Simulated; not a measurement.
# Mo6Si2, r2SCAN: a self-consistent calculation at fixed positions

Program: an electronic-structure code (development build), plane waves with its own PAW datasets. The cell is strained, with displaced atoms. It was generated, and needn't be a real material.

## Input

Lengths are in Å, energies in eV and positions fractional. Keys for the starting density, mixing and convergence are left out.

```yaml
crystal:
  lattice:
    - [4.956054, -0.004714, 0.000435]
    - [-0.004714, 4.969894, 0.000752]
    - [0.000435, 0.000752, 4.948516]
  atoms:
    - { symbol: Mo, position: [0.245443, 0.038897, 0.459612] }
    - { symbol: Mo, position: [0.465546, 0.71893, 0.992353] }
    - { symbol: Mo, position: [0.77596, 0.011739, 0.498128] }
    - { symbol: Mo, position: [0.514683, 0.229954, 0.042719] }
    - { symbol: Mo, position: [0.055387, 0.493086, 0.73909] }
    - { symbol: Mo, position: [0.009944, 0.504071, 0.246295] }
    - { symbol: Si, position: [0.958782, 0.008201, 0.022372] }
    - { symbol: Si, position: [0.493866, 0.488541, 0.531944] }
kpoints:
  mp_grid: { grid: [4, 4, 4], shift: [0.5, 0.5, 0.5] }
magnetization:
  spin_polarized: false
scf:
  occupations: { method: fermi_dirac, width: 0.0292 }
  lower_state_search: "off"
hamiltonian:
  pseudopotentials: { kind: paw }
  xc: r2scan
basis:
  ecutwfc: 500
```

## Result

- Free energy: -31083.9071 eV per cell, -3885.4884 eV per atom (its zero depends on the PAW datasets)
- Energy extrapolated to zero smearing: -31083.9010 eV per cell
- Valence electrons: 92
- k-points at the start of the run: 32
- Spin: not polarised

Electrons near each atom are the smooth valence density's integral over a sphere (radii in Å: Mo 1.40, Si 1.40). The spheres may overlap, only waves up to 11 Å⁻¹ are summed, and the values aren't ionic charges.

| Atom | Electrons |
|---|---|
| Mo 1 | 13.05 |
| Mo 2 | 12.90 |
| Mo 3 | 12.96 |
| Mo 4 | 12.99 |
| Mo 5 | 13.00 |
| Mo 6 | 12.94 |
| Si 7 | 3.77 |
| Si 8 | 3.78 |

Long-wave Fourier components of the smooth valence density, as its integral over the cell times exp(-iG·r), in electrons:

| h k l | d, Å | Re | Im |
|---|---|---|---|
| 0 1 0 | 4.970 | -1.11 | -4.18 |
| 1 0 0 | 4.956 | 1.66 | -5.45 |
| 0 0 1 | 4.949 | -0.53 | -5.21 |
| 1 -1 0 | 3.513 | -13.0 | 4.78 |
| 0 1 1 | 3.507 | -17.2 | -0.20 |
| 0 1 -1 | 3.506 | -11.8 | 6.31 |
| 1 1 0 | 3.506 | -10.8 | 4.77 |
| 1 0 1 | 3.502 | -15.6 | 0.17 |
| 1 0 -1 | 3.502 | -17.1 | -1.39 |
| 1 -1 -1 | 2.865 | 2.41 | -0.47 |
| 1 -1 1 | 2.864 | -10.5 | 0.63 |
| 1 1 1 | 2.861 | 1.82 | 1.10 |
| 1 1 -1 | 2.860 | 3.80 | -0.85 |
| 0 2 0 | 2.485 | 13.2 | -7.53 |

This state isn't known to be the ground state.
